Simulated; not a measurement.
# Cu2F4, PBE0: a self-consistent calculation at fixed positions

Program: an electronic-structure code (development build), plane waves with its own PAW datasets. The cell is strained, with displaced atoms. It was generated, and needn't be a real material.

## Input

Lengths are in Å, energies in eV and positions fractional. Keys for the starting density, mixing and convergence are left out.

```yaml
crystal:
  lattice:
    - [3.496636, -0.087846, 0.097316]
    - [-0.121296, 4.418153, 0.153029]
    - [0.704102, 0.139463, 4.634469]
  atoms:
    - { symbol: Cu, position: [0.983591, 0.982134, 0.012885], spin: 1.0 }
    - { symbol: Cu, position: [0.407202, 0.507703, 0.467272], spin: 1.0 }
    - { symbol: F, position: [0.936372, 0.330268, 0.33557] }
    - { symbol: F, position: [0.586343, 0.781368, 0.217014] }
    - { symbol: F, position: [0.00204, 0.711755, 0.715233] }
    - { symbol: F, position: [0.456058, 0.148827, 0.783279] }
kpoints:
  mp_grid: { grid: [3, 2, 2], shift: [0, 0, 0] }
magnetization:
  spin_polarized: true
scf:
  occupations: { method: fermi_dirac, width: 0.0128 }
hamiltonian:
  pseudopotentials: { kind: paw }
  xc: pbe0
basis:
  ecutwfc: 420
```

## Result

The hybrid ran on the mesh above. Its free energy and density were then corrected to a 5×4×4 mesh, by adding the change that a PBE run showed between the two meshes.

- Free energy: -16479.4878 eV per cell, -2746.5813 eV per atom (its zero depends on the PAW datasets)
- Valence electrons: 66
- k-points at the start of the run: 8
- Spin: collinear
- Total spin moment of the cell: about 0.0 μB

Electrons near each atom are the smooth valence density's integral over a sphere (radii in Å: Cu 1.40, F 0.96). The spheres may overlap, only waves up to 11 Å⁻¹ are summed, and the values aren't ionic charges. The spin moments are the program's own, from other spheres that don't overlap.

| Atom | Electrons | Spin moment, μB |
|---|---|---|
| Cu 1 | 19.16 | -0.77 |
| Cu 2 | 19.33 | 0.78 |
| F 3 | 6.75 | 0.01 |
| F 4 | 6.97 | 0.01 |
| F 5 | 6.77 | -0.03 |
| F 6 | 6.74 | -0.02 |

Long-wave Fourier components of the smooth valence density, as its integral over the cell times exp(-iG·r), in electrons:

| h k l | d, Å | Re | Im |
|---|---|---|---|
| 0 0 1 | 4.604 | -1.74 | -3.85 |
| 0 1 0 | 4.406 | 0.34 | 4.33 |
| 1 0 0 | 3.437 | 3.05 | -3.12 |
| 0 1 1 | 3.301 | 32.5 | 7.68 |
| 0 1 -1 | 3.077 | 30.6 | -2.59 |
| 1 0 1 | 3.029 | 24.8 | 10.1 |
| 1 -1 0 | 2.797 | 19.6 | 6.26 |
| 1 1 0 | 2.631 | 15.7 | 9.02 |
| 1 0 -1 | 2.543 | 14.6 | 6.18 |
| 1 -1 1 | 2.507 | 22.8 | -12.8 |
| 1 1 1 | 2.485 | -12.9 | -6.88 |
| 0 0 2 | 2.302 | 9.18 | 5.13 |
| 1 -1 -1 | 2.289 | -12.0 | -3.67 |
| 0 2 0 | 2.203 | 12.5 | 0.72 |

This state isn't known to be the ground state.
